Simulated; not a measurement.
# Ca2B4, r2SCAN: a self-consistent calculation at fixed positions

Program: an electronic-structure code (development build), plane waves with its own PAW datasets. The cell is a known structure type with other elements put in, then strained and with its atoms displaced. It was generated, and needn't be a real material.

## Input

Lengths are in Å, energies in eV and positions fractional. Keys for the starting density, mixing and convergence are left out.

```yaml
crystal:
  lattice:
    - [-0.028757, 3.553326, -0.000161]
    - [3.53915, -0.028757, 0.022572]
    - [1.719403, 1.76254, -5.440479]
  atoms:
    - { symbol: Ca, position: [0.977616, 0.972503, 0.016027] }
    - { symbol: Ca, position: [0.753558, 0.248383, 0.513384] }
    - { symbol: B, position: [0.385852, 0.402301, 0.177723] }
    - { symbol: B, position: [0.130044, 0.655352, 0.683444] }
    - { symbol: B, position: [0.335857, 0.85848, 0.321058] }
    - { symbol: B, position: [0.616592, 0.548, 0.829563] }
kpoints:
  mp_grid: { grid: [5, 5, 4], shift: [0.5, 0.5, 0.5] }
magnetization:
  spin_polarized: false
scf:
  occupations: { method: fermi_dirac }
  lower_state_search: "off"
hamiltonian:
  pseudopotentials: { kind: paw }
  xc: r2scan
basis:
  ecutwfc: 500
```

## Result

- Free energy: -4268.1175 eV per cell, -711.3529 eV per atom (its zero depends on the PAW datasets)
- Energy extrapolated to zero smearing: -4268.0848 eV per cell
- Valence electrons: 32
- k-points at the start of the run: 50
- Spin: not polarised

Electrons near each atom are the smooth valence density's integral over a sphere (radii in Å: Ca 1.40, B 1.15). The spheres may overlap, only waves up to 11 Å⁻¹ are summed, and the values aren't ionic charges.

| Atom | Electrons |
|---|---|
| Ca 1 | 8.92 |
| Ca 2 | 8.90 |
| B 3 | 2.90 |
| B 4 | 2.89 |
| B 5 | 2.88 |
| B 6 | 2.95 |

Long-wave Fourier components of the smooth valence density, as its integral over the cell times exp(-iG·r), in electrons:

| h k l | d, Å | Re | Im |
|---|---|---|---|
| 0 0 1 | 5.451 | 0.18 | -0.15 |
| 0 1 0 | 3.379 | 3.40 | -2.99 |
| 1 0 0 | 3.378 | 4.17 | 4.55 |
| 1 0 1 | 3.378 | 2.14 | -2.91 |
| 0 1 1 | 3.353 | 3.83 | 3.36 |
| 0 0 2 | 2.726 | 7.26 | -1.81 |
| 0 1 -1 | 2.552 | 4.24 | 6.65 |
| 1 0 -1 | 2.541 | 5.66 | -4.17 |
| 1 0 2 | 2.541 | 5.48 | 4.60 |
| 1 -1 0 | 2.528 | -0.06 | -0.65 |
| 0 1 2 | 2.519 | 4.39 | -4.97 |
| 1 1 1 | 2.487 | -0.07 | 1.61 |
| 1 -1 1 | 2.301 | 10.4 | -1.18 |
| 1 -1 -1 | 2.285 | 9.55 | 0.56 |

This state isn't known to be the ground state.
